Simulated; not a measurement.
# K2LiAlF6, r2SCAN: a self-consistent calculation at fixed positions

Program: an electronic-structure code (development build), plane waves with its own PAW datasets. The cell is a slab in vacuum. It was generated, and needn't be a real material.

## Input

Lengths are in Å, energies in eV and positions fractional. Keys for the starting density, mixing and convergence are left out.

```yaml
crystal:
  lattice:
    - [5.498449, 0.0, 0.0]
    - [0.016764, 5.510925, 0.0]
    - [0.0, 0.0, 19.32476132]
  atoms:
    - { symbol: K, position: [0.886426, 0.398243, 0.5565609] }
    - { symbol: K, position: [0.356853, 0.884339, 0.54979779] }
    - { symbol: Li, position: [0.390294, 0.410128, 0.44910914] }
    - { symbol: Al, position: [0.876344, 0.90317, 0.44949611] }
    - { symbol: F, position: [0.686994, 0.10562, 0.45259009] }
    - { symbol: F, position: [0.873846, 0.904339, 0.5539058] }
    - { symbol: F, position: [0.120297, 0.638837, 0.44938521] }
    - { symbol: F, position: [0.358843, 0.380564, 0.56014981] }
    - { symbol: F, position: [0.146083, 0.112544, 0.46444456] }
    - { symbol: F, position: [0.680337, 0.639354, 0.43985019] }
kpoints:
  mp_grid: { grid: [4, 3, 1], shift: [0.5, 0.0, 0.0] }
magnetization:
  spin_polarized: false
scf:
  occupations: { method: fermi_dirac, width: 0.0659 }
  lower_state_search: "off"
hamiltonian:
  pseudopotentials: { kind: paw }
  xc: r2scan
efield:
  axis: 3
  dipole_correction: true
basis:
  ecutwfc: 500
```

## Result

- Free energy: -8702.3744 eV per cell, -870.2374 eV per atom (its zero depends on the PAW datasets)
- Energy extrapolated to zero smearing: -8702.3744 eV per cell
- Valence electrons: 66
- k-points at the start of the run: 6
- Spin: not polarised

Electrons near each atom are the smooth valence density's integral over a sphere (radii in Å: K 1.40, Li 1.40, Al 1.40, F 0.96). The spheres may overlap, only waves up to 11 Å⁻¹ are summed, and the values aren't ionic charges.

| Atom | Electrons |
|---|---|
| K 1 | 7.84 |
| K 2 | 7.88 |
| Li 3 | 2.91 |
| Al 4 | 4.51 |
| F 5 | 6.87 |
| F 6 | 6.74 |
| F 7 | 6.75 |
| F 8 | 6.71 |
| F 9 | 6.77 |
| F 10 | 6.77 |

Long-wave Fourier components of the smooth valence density, as the integral over the cell of the density times exp(-iG·r), in electrons:

| h k l | d, Å | Re | Im |
|---|---|---|---|
| 0 0 1 | 19.325 | -61.9 | 0.54 |
| 0 0 2 | 9.662 | 50.4 | -0.70 |
| 0 0 3 | 6.442 | -33.7 | 0.25 |
| 0 1 0 | 5.511 | 1.07 | 1.06 |
| 1 0 0 | 5.498 | 4.11 | 0.35 |
| 0 1 1 | 5.300 | 0.27 | -0.65 |
| 0 1 -1 | 5.300 | -3.07 | -1.09 |
| 1 0 1 | 5.288 | -2.31 | 0.00 |
| 1 0 -1 | 5.288 | -5.69 | -0.24 |
| 0 0 4 | 4.831 | 14.9 | 0.84 |
| 0 1 2 | 4.787 | -0.54 | -0.06 |
| 0 1 -2 | 4.787 | 5.11 | 0.77 |
| 1 0 2 | 4.779 | 0.71 | -0.69 |
| 1 0 -2 | 4.779 | 6.64 | -0.35 |

This state isn't known to be the ground state.
